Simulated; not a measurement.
# Y2BiO2, PBE: a self-consistent calculation at fixed positions

Program: an electronic-structure code (development build), plane waves with its own PAW datasets. The cell is a known structure type with other elements put in, at an estimated volume. It was generated, and needn't be a real material.

## Input

Lengths are in Å, energies in eV and positions fractional. Keys for the starting density, mixing and convergence are left out.

```yaml
crystal:
  lattice:
    - [0.0, 3.988198, 0.0]
    - [3.988198, 0.0, 0.0]
    - [1.994099, 1.994099, -6.790021]
  atoms:
    - { symbol: "Y", position: [0.344, 0.344, 0.312] }
    - { symbol: "Y", position: [0.656, 0.656, 0.688] }
    - { symbol: Bi, position: [0.0, 0.0, 0.0] }
    - { symbol: O, position: [0.25, 0.75, 0.5] }
    - { symbol: O, position: [0.75, 0.25, 0.5] }
kpoints:
  mp_grid: { grid: [5, 5, 3], shift: [0.5, 0.5, 0.5] }
magnetization:
  spin_polarized: false
scf:
  occupations: { method: fermi_dirac }
  lower_state_search: "off"
hamiltonian:
  pseudopotentials: { kind: paw }
  xc: pbe
basis:
  ecutwfc: 420
```

## Result

- Free energy: -21236.3583 eV per cell, -4247.2717 eV per atom (its zero depends on the PAW datasets)
- Energy extrapolated to zero smearing: -21236.3326 eV per cell
- Valence electrons: 49
- k-points at the start of the run: 24
- Spin: not polarised

Electrons near each atom are the smooth valence density's integral over a sphere (radii in Å: Y 1.40, Bi 1.40, O 0.95). The spheres may overlap, only waves up to 11 Å⁻¹ are summed, and the values aren't ionic charges.

| Atom | Electrons |
|---|---|
| Y 1 | 8.79 |
| Y 2 | 8.79 |
| Bi 3 | 12.89 |
| O 4 | 5.64 |
| O 5 | 5.64 |

Long-wave Fourier components of the smooth valence density, as its integral over the cell times exp(-iG·r), in electrons:

| h k l | d, Å | Re | Im |
|---|---|---|---|
| 0 0 1 | 6.790 | -5.52 | 0.00 |
| 0 1 0 | 3.827 | 2.61 | 0.00 |
| 0 1 1 | 3.827 | 2.61 | 0.00 |
| 1 0 0 | 3.827 | 2.61 | 0.00 |
| 1 0 1 | 3.827 | 2.61 | 0.00 |
| 0 0 2 | 3.395 | 10.3 | 0.00 |
| 0 1 2 | 2.992 | 18.1 | 0.00 |
| 0 1 -1 | 2.992 | 18.1 | 0.00 |
| 1 0 2 | 2.992 | 18.1 | 0.00 |
| 1 0 -1 | 2.992 | 18.1 | 0.00 |
| 1 1 1 | 2.820 | 8.37 | 0.00 |
| 1 -1 0 | 2.820 | 8.37 | 0.00 |
| 1 1 0 | 2.604 | 11.4 | 0.00 |
| 1 1 2 | 2.604 | 11.4 | 0.00 |

This state isn't known to be the ground state.
